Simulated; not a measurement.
# Cr4O6, a composed functional: a self-consistent calculation at fixed positions

Program: an electronic-structure code (development build), plane waves with its own PAW datasets. The cell is strained, with displaced atoms. It was generated, and needn't be a real material.

## Input

Lengths are in Å, energies in eV and positions fractional. Keys for the starting density, mixing and convergence are left out.

```yaml
crystal:
  lattice:
    - [5.28744319, -0.05468442, -0.03957354]
    - [2.98795411, 4.32509755, -0.0530077]
    - [2.98623444, 1.52836428, 4.12356696]
  atoms:
    - { symbol: Cr, position: [0.10124529, 0.0961538, 0.10547456], spin: 3.0 }
    - { symbol: Cr, position: [0.41082702, 0.38493155, 0.40143006], spin: 3.0 }
    - { symbol: Cr, position: [0.89138313, 0.91691733, 0.89143047], spin: 3.0 }
    - { symbol: Cr, position: [0.60651323, 0.57428301, 0.59673129], spin: 3.0 }
    - { symbol: O, position: [0.69085495, 0.78943095, 0.25096803], spin: 0.0 }
    - { symbol: O, position: [0.24019864, 0.67385957, 0.83433044], spin: 0.0 }
    - { symbol: O, position: [0.78021634, 0.28774498, 0.69554013], spin: 0.0 }
    - { symbol: O, position: [0.27368345, 0.19467304, 0.76509498], spin: 0.0 }
    - { symbol: O, position: [0.74714053, 0.31673631, 0.21400755], spin: 0.0 }
    - { symbol: O, position: [0.17100516, 0.73766768, 0.34026308], spin: 0.0 }
kpoints:
  mp_grid: { grid: [5, 5, 4], shift: [0.5, 0.0, 0.5] }
magnetization:
  spin_polarized: true
scf:
  occupations: { method: fermi_dirac, width: 0.0473 }
hamiltonian:
  pseudopotentials: { kind: paw }
  xc: { exchange: r2scan, correlation: pbesol }
basis:
  ecutwfc: 500
```

## Result

- Free energy: -16938.9704 eV per cell, -1693.8970 eV per atom (its zero depends on the PAW datasets)
- Energy extrapolated to zero smearing: -16938.9589 eV per cell
- Valence electrons: 92
- k-points at the start of the run: 50
- Spin: collinear
- Total spin moment of the cell: about 1.0 μB

Electrons near each atom are the smooth valence density's integral over a sphere (radii in Å: Cr 1.40, O 0.95). The spheres may overlap, only waves up to 11 Å⁻¹ are summed, and the values aren't ionic charges. The spin moments are the program's own, from other spheres that don't overlap.

| Atom | Electrons | Spin moment, μB |
|---|---|---|
| Cr 1 | 18.32 | -0.83 |
| Cr 2 | 18.39 | 0.78 |
| Cr 3 | 17.68 | 1.08 |
| Cr 4 | 19.58 | -0.33 |
| O 5 | 6.38 | 0.00 |
| O 6 | 6.28 | -0.01 |
| O 7 | 7.43 | 0.00 |
| O 8 | 6.52 | 0.02 |
| O 9 | 6.64 | -0.01 |
| O 10 | 6.31 | 0.01 |

Long-wave Fourier components of the smooth valence density, as its integral over the cell times exp(-iG·r), in electrons:

| h k l | d, Å | Re | Im |
|---|---|---|---|
| 1 1 1 | 4.431 | -2.13 | 0.52 |
| 0 0 1 | 4.157 | -1.04 | -0.08 |
| 1 0 0 | 4.096 | 0.46 | 1.54 |
| 0 1 0 | 4.088 | -2.56 | -2.79 |
| 1 1 0 | 3.641 | 22.3 | 0.14 |
| 1 0 1 | 3.633 | 21.0 | -1.06 |
| 0 1 1 | 3.602 | 23.3 | 0.10 |
| 1 1 2 | 2.652 | -34.3 | 2.39 |
| 2 1 1 | 2.635 | -34.3 | -3.49 |
| 1 2 1 | 2.619 | -32.4 | -3.78 |
| 0 1 -1 | 2.513 | 24.5 | 1.22 |
| 1 0 -1 | 2.506 | 23.8 | -1.88 |
| 1 -1 0 | 2.473 | 24.7 | -3.37 |
| 2 1 2 | 2.273 | 0.17 | -0.65 |

This state isn't known to be the ground state.
